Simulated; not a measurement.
# RePt2Te6, r2SCANh: a self-consistent calculation at fixed positions

Program: an electronic-structure code (development build), plane waves with its own PAW datasets. The cell is a known structure type with other elements put in, at an estimated volume. It was generated, and needn't be a real material.

## Input

Lengths are in Å, energies in eV and positions fractional. Keys for the starting density, mixing and convergence are left out.

```yaml
crystal:
  lattice:
    - [6.897052, 0.0, 0.0]
    - [-3.448526, 5.973027, 0.0]
    - [-3.448526, 1.991009, 5.851681]
  atoms:
    - { symbol: Re, position: [0.5, 0.5, 0.5001] }
    - { symbol: Pt, position: [0.7657, 0.2343, 0.297] }
    - { symbol: Pt, position: [0.2343, 0.7657, 0.703] }
    - { symbol: Te, position: [0.37217, 0.26833, 0.25641] }
    - { symbol: Te, position: [0.73167, 0.84743, 0.25641] }
    - { symbol: Te, position: [0.15257, 0.62783, 0.25641] }
    - { symbol: Te, position: [0.62783, 0.73167, 0.74359] }
    - { symbol: Te, position: [0.26833, 0.15257, 0.74359] }
    - { symbol: Te, position: [0.84743, 0.37217, 0.74359] }
kpoints:
  mp_grid: { grid: [2, 2, 2], shift: [0, 0, 0] }
magnetization:
  spin_polarized: false
scf:
  occupations: { method: fermi_dirac }
hamiltonian:
  pseudopotentials: { kind: paw }
  xc: r2scanh
basis:
  ecutwfc: 500
```

## Result

The hybrid ran on the mesh above. Its free energy and density were then corrected to a 3×3×3 mesh, by adding the change that an r2SCAN run showed between the two meshes.

- Free energy: -77914.4169 eV per cell, -8657.1574 eV per atom (its zero depends on the PAW datasets)
- Valence electrons: 147
- k-points at the start of the run: 8
- Spin: not polarised

Electrons near each atom are the smooth valence density's integral over a sphere (radii in Å: Re 1.40, Pt 1.40, Te 1.40). The spheres may overlap, only waves up to 11 Å⁻¹ are summed, and the values aren't ionic charges.

| Atom | Electrons |
|---|---|
| Re 1 | 14.48 |
| Pt 2 | 16.86 |
| Pt 3 | 16.86 |
| Te 4 | 14.12 |
| Te 5 | 14.12 |
| Te 6 | 14.12 |
| Te 7 | 14.12 |
| Te 8 | 14.12 |
| Te 9 | 14.12 |

Long-wave Fourier components of the smooth valence density, as its integral over the cell times exp(-iG·r), in electrons:

| h k l | d, Å | Re | Im |
|---|---|---|---|
| 0 0 1 | 5.852 | -25.0 | 0.01 |
| 0 1 0 | 5.655 | -15.7 | 0.00 |
| 1 0 0 | 5.655 | -15.7 | 0.00 |
| 1 -1 -1 | 5.655 | -15.8 | -0.01 |
| 0 1 1 | 4.938 | -3.05 | -0.01 |
| 1 0 -1 | 4.938 | -3.05 | 0.01 |
| 1 -1 0 | 4.938 | -3.04 | 0.00 |
| 0 1 -1 | 3.537 | 21.3 | 0.01 |
| 1 0 1 | 3.537 | 21.3 | -0.01 |
| 1 -1 -2 | 3.537 | 21.3 | 0.01 |
| 1 1 0 | 3.449 | 6.40 | 0.00 |
| 1 -2 -1 | 3.449 | 6.40 | 0.01 |
| 2 -1 -1 | 3.449 | 6.40 | 0.01 |
| 0 1 2 | 3.027 | 5.49 | 0.01 |

This state isn't known to be the ground state.
